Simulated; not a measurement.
# B2Na2P4K4, PBE: a self-consistent calculation at fixed positions

Program: an electronic-structure code (development build), plane waves with its own PAW datasets. The cell is strained, with displaced atoms. It was generated, and needn't be a real material.

## Input

Lengths are in Å, energies in eV and positions fractional. Keys for the starting density, mixing and convergence are left out.

```yaml
crystal:
  lattice:
    - [-0.037971, 4.933324, 0.065783]
    - [6.41334, -2.51433, 0.12993]
    - [-0.352775, 2.33078, -10.128897]
  atoms:
    - { symbol: B, position: [0.509432, 0.000688, 0.999268] }
    - { symbol: Na, position: [0.298745, 0.464995, 0.865975] }
    - { symbol: Na, position: [0.701453, 0.533438, 0.130481] }
    - { symbol: P, position: [0.46447, 0.309854, 0.372422] }
    - { symbol: P, position: [0.530358, 0.690602, 0.627208] }
    - { symbol: K, position: [0.01734, 0.850573, 0.819329] }
    - { symbol: K, position: [0.990623, 0.145841, 0.178602] }
    - { symbol: B, position: [0.505184, 0.505662, 0.50032] }
    - { symbol: P, position: [0.338354, 0.764022, 0.092241] }
    - { symbol: P, position: [0.653608, 0.229436, 0.915304] }
    - { symbol: K, position: [0.164035, 0.758348, 0.406271] }
    - { symbol: K, position: [0.818305, 0.232107, 0.592908] }
kpoints:
  mp_grid: { grid: [4, 3, 2], shift: [0.0, 0.0, 0.0] }
magnetization:
  spin_polarized: false
scf:
  occupations: { method: fermi_dirac }
  lower_state_search: "off"
hamiltonian:
  pseudopotentials: { kind: paw }
  xc: pbe
basis:
  ecutwfc: 420
```

## Result

- Free energy: -12463.1999 eV per cell, -1038.6000 eV per atom (its zero depends on the PAW datasets)
- Energy extrapolated to zero smearing: -12463.1998 eV per cell
- Valence electrons: 80
- k-points at the start of the run: 14
- Spin: not polarised

Electrons near each atom are the smooth valence density's integral over a sphere (radii in Å: B 1.15, Na 1.40, P 1.39, K 1.40). The spheres may overlap, only waves up to 11 Å⁻¹ are summed, and the values aren't ionic charges.

| Atom | Electrons |
|---|---|
| B 1 | 3.04 |
| Na 2 | 8.29 |
| Na 3 | 8.31 |
| P 4 | 4.74 |
| P 5 | 4.82 |
| K 6 | 7.84 |
| K 7 | 7.84 |
| B 8 | 3.23 |
| P 9 | 4.65 |
| P 10 | 4.77 |
| K 11 | 7.84 |
| K 12 | 7.84 |

Long-wave Fourier components of the smooth valence density, as its integral over the cell times exp(-iG·r), in electrons:

| h k l | d, Å | Re | Im |
|---|---|---|---|
| 0 0 1 | 10.147 | 6.24 | -0.07 |
| 0 1 0 | 6.385 | -7.82 | 0.18 |
| 0 1 -1 | 5.553 | 1.03 | -0.35 |
| 0 1 1 | 5.267 | -1.50 | -0.10 |
| 0 0 2 | 5.074 | 2.83 | -0.27 |
| 1 -1 0 | 4.515 | 1.05 | -0.41 |
| 1 0 0 | 4.508 | 0.22 | 0.01 |
| 1 -1 1 | 4.506 | -0.49 | -0.22 |
| 1 0 1 | 4.420 | 0.15 | -0.62 |
| 0 1 -2 | 4.091 | 2.25 | 0.02 |
| 1 0 -1 | 3.874 | -3.03 | 0.21 |
| 0 1 2 | 3.864 | -7.81 | -0.61 |
| 1 -1 -1 | 3.826 | 11.9 | 0.29 |
| 1 -1 2 | 3.811 | -2.58 | -0.12 |

This state isn't known to be the ground state.
